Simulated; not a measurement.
# ScRh3Al, a composed functional: a self-consistent calculation at fixed positions

Program: an electronic-structure code (development build), plane waves with its own PAW datasets. The cell is a known structure type with other elements put in, at an estimated volume. It was generated, and needn't be a real material.

## Input

Lengths are in Å, energies in eV and positions fractional. Keys for the starting density, mixing and convergence are left out.

```yaml
crystal:
  lattice:
    - [4.26676114, 0.0, 0.0]
    - [0.0, 4.26676114, 0.0]
    - [0.0, 0.0, 4.26676114]
  atoms:
    - { symbol: Sc, position: [0.0, 0.0, 0.0] }
    - { symbol: Rh, position: [0.0, 0.5, 0.5] }
    - { symbol: Rh, position: [0.5, 0.0, 0.5] }
    - { symbol: Rh, position: [0.5, 0.5, 0.0] }
    - { symbol: Al, position: [0.5, 0.5, 0.5] }
kpoints:
  mp_grid: { grid: [4, 4, 4], shift: [0.5, 0.5, 0.5] }
magnetization:
  spin_polarized: false
scf:
  occupations: { method: gaussian, width: 0.019 }
  lower_state_search: "off"
hamiltonian:
  pseudopotentials: { kind: paw }
  xc: { exchange: slater, correlation: lyp }
basis:
  ecutwfc: 420
```

## Result

- Free energy: -21245.0808 eV per cell, -4249.0162 eV per atom (its zero depends on the PAW datasets)
- Energy extrapolated to zero smearing: -21245.0790 eV per cell
- Valence electrons: 65
- k-points at the start of the run: 4
- Spin: not polarised

Electrons near each atom are the smooth valence density's integral over a sphere (radii in Å: Sc 1.40, Rh 1.40, Al 1.40). The spheres may overlap, only waves up to 11 Å⁻¹ are summed, and the values aren't ionic charges.

| Atom | Electrons |
|---|---|
| Sc 1 | 9.40 |
| Rh 2 | 16.50 |
| Rh 3 | 16.50 |
| Rh 4 | 16.50 |
| Al 5 | 4.91 |

Long-wave Fourier components of the smooth valence density, as its integral over the cell times exp(-iG·r), in electrons:

| h k l | d, Å | Re | Im |
|---|---|---|---|
| 0 0 1 | 4.267 | -6.79 | 0.00 |
| 0 1 0 | 4.267 | -6.79 | 0.00 |
| 1 0 0 | 4.267 | -6.79 | 0.00 |
| 0 1 1 | 3.017 | -3.90 | 0.00 |
| 0 1 -1 | 3.017 | -3.90 | 0.00 |
| 1 0 1 | 3.017 | -3.90 | 0.00 |
| 1 0 -1 | 3.017 | -3.90 | 0.00 |
| 1 1 0 | 3.017 | -3.90 | 0.00 |
| 1 -1 0 | 3.017 | -3.90 | 0.00 |
| 1 1 1 | 2.463 | 31.3 | 0.00 |
| 1 1 -1 | 2.463 | 31.3 | 0.00 |
| 1 -1 1 | 2.463 | 31.3 | 0.00 |
| 1 -1 -1 | 2.463 | 31.3 | 0.00 |
| 0 0 2 | 2.133 | 26.2 | 0.00 |

This state isn't known to be the ground state.
